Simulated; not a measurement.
# CCl2H2, PBE: a self-consistent calculation at fixed positions

Program: an electronic-structure code (development build), plane waves with its own PAW datasets. The system is an isolated atom, molecule or cluster in a periodic box.

## Input

Lengths are in Å, energies in eV and positions fractional. Keys for the starting density, mixing and convergence are left out.

```yaml
crystal:
  lattice:
    - [8.845834, 0.0, 0.0]
    - [0.0, 9.505476, 0.0]
    - [0.0, 0.0, 9.359881]
  atoms:
    - { symbol: C, position: [0.493953605, 0.443237241, 0.44777635] }
    - { symbol: Cl, position: [0.505485848, 0.619969075, 0.443757908] }
    - { symbol: Cl, position: [0.447060072, 0.380030925, 0.614057588] }
    - { symbol: H, position: [0.408370188, 0.415830723, 0.385942412] }
    - { symbol: H, position: [0.591629812, 0.404743212, 0.404310679] }
kpoints:
  mp_grid: { grid: [1, 1, 1], shift: [0.0, 0.0, 0.0] }
magnetization:
  spin_polarized: false
scf:
  occupations: { method: fermi_dirac }
  lower_state_search: "off"
hamiltonian:
  pseudopotentials: { kind: paw }
  xc: pbe
basis:
  ecutwfc: 420
```

## Result

- Free energy: -2442.2741 eV per cell, -488.4548 eV per atom (its zero depends on the PAW datasets)
- Energy extrapolated to zero smearing: -2442.2741 eV per cell
- Valence electrons: 20
- k-points at the start of the run: 1
- Spin: not polarised

Electrons near each atom are the smooth valence density's integral over a sphere (radii in Å: C 1.06, Cl 1.28, H 0.66). The spheres may overlap, only waves up to 11 Å⁻¹ are summed, and the values aren't ionic charges.

| Atom | Electrons |
|---|---|
| C 1 | 4.77 |
| Cl 2 | 6.47 |
| Cl 3 | 6.41 |
| H 4 | 1.03 |
| H 5 | 0.97 |

Long-wave Fourier components of the smooth valence density, as its integral over the cell times exp(-iG·r), in electrons:

| h k l | d, Å | Re | Im |
|---|---|---|---|
| 0 1 0 | 9.505 | -14.6 | -2.21 |
| 0 0 1 | 9.360 | -16.1 | -0.20 |
| 1 0 0 | 8.846 | -17.8 | -2.04 |
| 0 1 1 | 6.669 | 15.1 | 1.68 |
| 0 1 -1 | 6.669 | 8.52 | 0.58 |
| 1 1 0 | 6.476 | 11.6 | 3.17 |
| 1 -1 0 | 6.476 | 14.6 | -0.32 |
| 1 0 1 | 6.429 | 15.7 | 1.73 |
| 1 0 -1 | 6.429 | 13.1 | 1.09 |
| 1 1 1 | 5.325 | -13.3 | -3.15 |
| 1 1 -1 | 5.325 | -5.76 | -0.49 |
| 1 -1 1 | 5.325 | -9.63 | 0.01 |
| 1 -1 -1 | 5.325 | -13.7 | -0.29 |
| 0 2 0 | 4.753 | 3.70 | 3.35 |

This state isn't known to be the ground state.
